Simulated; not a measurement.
# ReBa2O6Ca, a composed functional: a self-consistent calculation at fixed positions

Program: an electronic-structure code (development build), plane waves with its own PAW datasets. The cell is strained, with displaced atoms. It was generated, and needn't be a real material.

## Input

Lengths are in Å, energies in eV and positions fractional. Keys for the starting density, mixing and convergence are left out.

```yaml
crystal:
  lattice:
    - [0.018129, 5.802011, 0.056494]
    - [5.819171, 0.018129, -0.021516]
    - [2.933931, 2.869947, -4.112995]
  atoms:
    - { symbol: Re, position: [0.986428, 0.008731, 0.991549] }
    - { symbol: Ba, position: [0.742182, 0.243039, 0.499668] }
    - { symbol: Ba, position: [0.247582, 0.750917, 0.506118] }
    - { symbol: O, position: [0.272134, 0.202944, 0.992228] }
    - { symbol: O, position: [0.228844, 0.757202, 0.000427] }
    - { symbol: O, position: [0.749041, 0.792079, 0.989503] }
    - { symbol: O, position: [0.782431, 0.259934, 0.003366] }
    - { symbol: O, position: [0.234762, 0.229602, 0.526346] }
    - { symbol: O, position: [0.764579, 0.780265, 0.460201] }
    - { symbol: Ca, position: [0.510425, 0.498145, 0.001272] }
kpoints:
  mp_grid: { grid: [2, 2, 3], shift: [0, 0, 0] }
magnetization:
  spin_polarized: false
scf:
  occupations: { method: gaussian, width: 0.0953 }
hamiltonian:
  pseudopotentials: { kind: paw }
  xc: { exchange: pbesol, correlation: pbesol, exx: { coeff: 0.057 } }
basis:
  ecutwfc: 420
```

## Result

The hybrid ran on the mesh above. Its free energy and density were then corrected to a 4×4×4 mesh, by adding the change that a PBEsol run showed between the two meshes.

- Free energy: -27656.3269 eV per cell, -2765.6327 eV per atom (its zero depends on the PAW datasets)
- Valence electrons: 81
- k-points at the start of the run: 8
- Spin: not polarised

Electrons near each atom are the smooth valence density's integral over a sphere (radii in Å: Re 1.40, Ba 1.40, O 0.95, Ca 1.40). The spheres may overlap, only waves up to 11 Å⁻¹ are summed, and the values aren't ionic charges.

| Atom | Electrons |
|---|---|
| Re 1 | 14.56 |
| Ba 2 | 7.39 |
| Ba 3 | 7.38 |
| O 4 | 5.67 |
| O 5 | 5.67 |
| O 6 | 5.74 |
| O 7 | 5.76 |
| O 8 | 5.72 |
| O 9 | 5.70 |
| Ca 10 | 9.10 |

Long-wave Fourier components of the smooth valence density, as the integral over the cell of the density times exp(-iG·r), in electrons:

| h k l | d, Å | Re | Im |
|---|---|---|---|
| 1 0 0 | 4.791 | 5.42 | 1.32 |
| 0 1 1 | 4.774 | 6.28 | 0.19 |
| 0 1 0 | 4.740 | 8.51 | -0.68 |
| 1 0 1 | 4.704 | 6.19 | 1.93 |
| 0 0 1 | 4.130 | 17.3 | 0.73 |
| 1 1 1 | 4.121 | 17.0 | -0.89 |
| 1 -1 0 | 4.095 | 16.4 | 0.09 |
| 1 -1 -1 | 2.936 | 10.6 | -0.87 |
| 1 1 0 | 2.930 | 11.3 | 0.19 |
| 0 2 1 | 2.909 | 12.2 | -0.02 |
| 1 1 2 | 2.905 | 10.8 | -1.26 |
| 2 0 1 | 2.901 | 11.2 | 3.01 |
| 1 -1 1 | 2.881 | 10.4 | 0.07 |
| 1 0 -1 | 2.506 | 0.03 | 0.62 |

This state isn't known to be the ground state.
